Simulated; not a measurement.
# La2Ru4, a composed functional: a self-consistent calculation at fixed positions

Program: an electronic-structure code (development build), plane waves with its own PAW datasets. The cell is a known structure type with other elements put in, then strained and with its atoms displaced. It was generated, and needn't be a real material.

## Input

Lengths are in Å, energies in eV and positions fractional. Keys for the starting density, mixing and convergence are left out.

```yaml
crystal:
  lattice:
    - [-0.002555, 3.791923, 3.782683]
    - [3.794326, 0.002167, 3.777961]
    - [3.802322, 3.795196, -0.005829]
  atoms:
    - { symbol: La, position: [0.952733, 0.981352, 0.022537] }
    - { symbol: La, position: [0.239462, 0.263472, 0.250306] }
    - { symbol: Ru, position: [0.629631, 0.612444, 0.620759], spin: 2.0 }
    - { symbol: Ru, position: [0.104687, 0.629706, 0.629812], spin: 2.0 }
    - { symbol: Ru, position: [0.645031, 0.633743, 0.094285], spin: 2.0 }
    - { symbol: Ru, position: [0.650037, 0.129235, 0.612348], spin: 2.0 }
kpoints:
  mp_grid: { grid: [4, 4, 4], shift: [0, 0, 0] }
magnetization:
  spin_polarized: true
scf:
  occupations: { method: fermi_dirac, width: 0.0262 }
hamiltonian:
  pseudopotentials: { kind: paw }
  xc: { preset: r2scan0, exx: 0.078 }
basis:
  ecutwfc: 500
```

## Result

- Free energy: -36089.8386 eV per cell, -6014.9731 eV per atom (its zero depends on the PAW datasets)
- Energy extrapolated to zero smearing: -36089.8375 eV per cell
- Valence electrons: 86
- k-points at the start of the run: 36
- Spin: collinear, with every site's spin moment under 0.01 μB

Electrons near each atom are the smooth valence density's integral over a sphere (radii in Å: La 1.40, Ru 1.40). The spheres may overlap, only waves up to 11 Å⁻¹ are summed, and the values aren't ionic charges.

| Atom | Electrons |
|---|---|
| La 1 | 8.48 |
| La 2 | 8.42 |
| Ru 3 | 15.37 |
| Ru 4 | 15.37 |
| Ru 5 | 15.40 |
| Ru 6 | 15.37 |

Long-wave Fourier components of the smooth valence density, as its integral over the cell times exp(-iG·r), in electrons:

| h k l | d, Å | Re | Im |
|---|---|---|---|
| 0 0 1 | 4.385 | -10.3 | 11.3 |
| 1 0 0 | 4.380 | -6.93 | 16.8 |
| 1 1 1 | 4.376 | -12.1 | -8.36 |
| 0 1 0 | 4.373 | -11.8 | 11.7 |
| 0 1 1 | 3.800 | -1.65 | 0.32 |
| 1 0 1 | 3.792 | -2.89 | 0.46 |
| 1 1 0 | 3.783 | -1.01 | 2.33 |
| 1 1 2 | 2.686 | 6.43 | -2.25 |
| 1 0 -1 | 2.685 | 6.22 | 0.43 |
| 1 -1 0 | 2.682 | 6.27 | -0.77 |
| 0 1 -1 | 2.679 | 6.41 | 4.09 |
| 2 1 1 | 2.678 | 5.53 | -3.48 |
| 1 2 1 | 2.677 | 6.10 | 0.62 |
| 0 1 2 | 2.293 | 10.9 | 12.9 |

This state isn't known to be the ground state.
